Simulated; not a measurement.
# Ru2Br6, r2SCAN: a self-consistent calculation at fixed positions

Program: an electronic-structure code (development build), plane waves with its own PAW datasets. The cell is a known structure type with other elements put in, then strained and with its atoms displaced. It was generated, and needn't be a real material.

## Input

Lengths are in Å, energies in eV and positions fractional. Keys for the starting density, mixing and convergence are left out.

```yaml
crystal:
  lattice:
    - [3.267052, 5.6485, -0.000373]
    - [3.270287, -5.650372, 0.001649]
    - [2.140285, 0.000468, -6.042314]
  atoms:
    - { symbol: Ru, position: [0.161041, 0.820604, 0.506736] }
    - { symbol: Ru, position: [0.818732, 0.169408, 0.501172] }
    - { symbol: Br, position: [0.57477, 0.924604, 0.267183] }
    - { symbol: Br, position: [0.055818, 0.414588, 0.753614] }
    - { symbol: Br, position: [0.429665, 0.065133, 0.730187] }
    - { symbol: Br, position: [0.92083, 0.563296, 0.269775] }
    - { symbol: Br, position: [0.783629, 0.779422, 0.739756] }
    - { symbol: Br, position: [0.219475, 0.219178, 0.269369] }
kpoints:
  mp_grid: { grid: [4, 4, 3], shift: [0.5, 0.5, 0.5] }
magnetization:
  spin_polarized: false
scf:
  occupations: { method: fermi_dirac }
  lower_state_search: "off"
hamiltonian:
  pseudopotentials: { kind: paw }
  xc: r2scan
basis:
  ecutwfc: 500
```

## Result

- Free energy: -28541.6223 eV per cell, -3567.7028 eV per atom (its zero depends on the PAW datasets)
- Energy extrapolated to zero smearing: -28541.4549 eV per cell
- Valence electrons: 74
- k-points at the start of the run: 24
- Spin: not polarised

Electrons near each atom are the smooth valence density's integral over a sphere (radii in Å: Ru 1.40, Br 1.40). The spheres may overlap, only waves up to 11 Å⁻¹ are summed, and the values aren't ionic charges.

| Atom | Electrons |
|---|---|
| Ru 1 | 14.94 |
| Ru 2 | 15.02 |
| Br 3 | 6.09 |
| Br 4 | 6.08 |
| Br 5 | 6.15 |
| Br 6 | 6.12 |
| Br 7 | 6.09 |
| Br 8 | 6.07 |

Long-wave Fourier components of the smooth valence density, as the integral over the cell of the density times exp(-iG·r), in electrons:

| h k l | d, Å | Re | Im |
|---|---|---|---|
| 0 0 1 | 6.043 | -30.6 | 0.74 |
| 1 -1 0 | 5.649 | -18.0 | -0.34 |
| 0 1 0 | 5.412 | 14.3 | 0.02 |
| 1 0 0 | 5.409 | 14.9 | 1.62 |
| 0 1 1 | 4.788 | -13.9 | 0.21 |
| 1 0 1 | 4.787 | -12.6 | -0.07 |
| 1 -1 1 | 4.128 | 14.0 | 0.29 |
| 1 -1 -1 | 4.126 | 13.1 | 1.61 |
| 0 1 -1 | 3.548 | -9.30 | -0.79 |
| 1 0 -1 | 3.547 | -9.32 | -1.27 |
| 1 -2 0 | 3.215 | -19.2 | -0.02 |
| 1 1 1 | 3.213 | -20.7 | -1.29 |
| 2 -1 0 | 3.213 | -19.0 | -2.21 |
| 1 1 0 | 3.081 | 2.31 | 0.95 |

This state isn't known to be the ground state.
